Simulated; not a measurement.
# NaHgSe3, a composed functional: a self-consistent calculation at fixed positions

Program: an electronic-structure code (development build), plane waves with its own PAW datasets. The cell is a known structure type with other elements put in, at an estimated volume. It was generated, and needn't be a real material.

## Input

Lengths are in Å, energies in eV and positions fractional. Keys for the starting density, mixing and convergence are left out.

```yaml
crystal:
  lattice:
    - [5.14312, 0.0, 0.0]
    - [0.0, 5.14312, 0.0]
    - [0.0, 0.0, 5.14312]
  atoms:
    - { symbol: Na, position: [0.0, 0.0, 0.0] }
    - { symbol: Hg, position: [0.5, 0.5, 0.5] }
    - { symbol: Se, position: [0.0, 0.5, 0.5] }
    - { symbol: Se, position: [0.5, 0.0, 0.5] }
    - { symbol: Se, position: [0.5, 0.5, 0.0] }
kpoints:
  mp_grid: { grid: [4, 4, 4], shift: [0.0, 0.0, 0.0] }
magnetization:
  spin_polarized: false
scf:
  occupations: { method: fermi_dirac }
  lower_state_search: "off"
hamiltonian:
  pseudopotentials: { kind: paw }
  xc: { exchange: r2scan, correlation: pbesol }
basis:
  ecutwfc: 500
```

## Result

- Free energy: -31783.8858 eV per cell, -6356.7772 eV per atom (its zero depends on the PAW datasets)
- Energy extrapolated to zero smearing: -31783.8067 eV per cell
- Valence electrons: 77
- k-points at the start of the run: 10
- Spin: not polarised

Electrons near each atom are the smooth valence density's integral over a sphere (radii in Å: Na 1.40, Hg 1.40, Se 1.40). The spheres may overlap, only waves up to 11 Å⁻¹ are summed, and the values aren't ionic charges.

| Atom | Electrons |
|---|---|
| Na 1 | 8.03 |
| Hg 2 | 18.84 |
| Se 3 | 14.93 |
| Se 4 | 14.93 |
| Se 5 | 14.93 |

Long-wave Fourier components of the smooth valence density, as its integral over the cell times exp(-iG·r), in electrons:

| h k l | d, Å | Re | Im |
|---|---|---|---|
| 0 0 1 | 5.143 | -22.7 | 0.00 |
| 0 1 0 | 5.143 | -22.7 | 0.00 |
| 1 0 0 | 5.143 | -22.7 | 0.00 |
| 0 1 1 | 3.637 | 9.03 | 0.00 |
| 0 1 -1 | 3.637 | 9.03 | 0.00 |
| 1 0 1 | 3.637 | 9.03 | 0.00 |
| 1 0 -1 | 3.637 | 9.03 | 0.00 |
| 1 1 0 | 3.637 | 9.03 | 0.00 |
| 1 -1 0 | 3.637 | 9.03 | 0.00 |
| 1 1 1 | 2.969 | 26.6 | 0.00 |
| 1 1 -1 | 2.969 | 26.6 | 0.00 |
| 1 -1 1 | 2.969 | 26.6 | 0.00 |
| 1 -1 -1 | 2.969 | 26.6 | 0.00 |
| 0 0 2 | 2.572 | 46.2 | 0.00 |

This state isn't known to be the ground state.
